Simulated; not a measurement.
# NbRh3, PBE: a self-consistent calculation at fixed positions

Program: an electronic-structure code (development build), plane waves with its own PAW datasets. The cell is a known structure type with other elements put in, at an estimated volume. It was generated, and needn't be a real material.

## Input

Lengths are in Å, energies in eV and positions fractional. Keys for the starting density, mixing and convergence are left out.

```yaml
crystal:
  lattice:
    - [3.820373, 0.0, 0.0]
    - [0.0, 3.820373, 0.0]
    - [0.0, 0.0, 3.820373]
  atoms:
    - { symbol: Nb, position: [0.0, 0.0, 0.0] }
    - { symbol: Rh, position: [0.0, 0.5, 0.5] }
    - { symbol: Rh, position: [0.5, 0.0, 0.5] }
    - { symbol: Rh, position: [0.5, 0.5, 0.0] }
kpoints:
  mp_grid: { grid: [5, 5, 5], shift: [0.5, 0.5, 0.5] }
magnetization:
  spin_polarized: false
scf:
  occupations: { method: fermi_dirac }
  lower_state_search: "off"
hamiltonian:
  pseudopotentials: { kind: paw }
  xc: pbe
basis:
  ecutwfc: 420
```

## Result

- Free energy: -23762.9520 eV per cell, -5940.7380 eV per atom (its zero depends on the PAW datasets)
- Energy extrapolated to zero smearing: -23762.9100 eV per cell
- Valence electrons: 64
- k-points at the start of the run: 10
- Spin: not polarised

Electrons near each atom are the smooth valence density's integral over a sphere (radii in Å: Nb 1.40, Rh 1.40). The spheres may overlap, only waves up to 11 Å⁻¹ are summed, and the values aren't ionic charges.

| Atom | Electrons |
|---|---|
| Nb 1 | 11.59 |
| Rh 2 | 16.60 |
| Rh 3 | 16.60 |
| Rh 4 | 16.60 |

Long-wave Fourier components of the smooth valence density, as its integral over the cell times exp(-iG·r), in electrons:

| h k l | d, Å | Re | Im |
|---|---|---|---|
| 0 0 1 | 3.820 | -4.18 | 0.00 |
| 0 1 0 | 3.820 | -4.18 | 0.00 |
| 1 0 0 | 3.820 | -4.18 | 0.00 |
| 0 1 1 | 2.701 | -3.77 | 0.00 |
| 0 1 -1 | 2.701 | -3.77 | 0.00 |
| 1 0 1 | 2.701 | -3.77 | 0.00 |
| 1 0 -1 | 2.701 | -3.77 | 0.00 |
| 1 1 0 | 2.701 | -3.77 | 0.00 |
| 1 -1 0 | 2.701 | -3.77 | 0.00 |
| 1 1 1 | 2.206 | 27.3 | 0.00 |
| 1 1 -1 | 2.206 | 27.3 | 0.00 |
| 1 -1 1 | 2.206 | 27.3 | 0.00 |
| 1 -1 -1 | 2.206 | 27.3 | 0.00 |
| 0 0 2 | 1.910 | 21.8 | 0.00 |

This state isn't known to be the ground state.
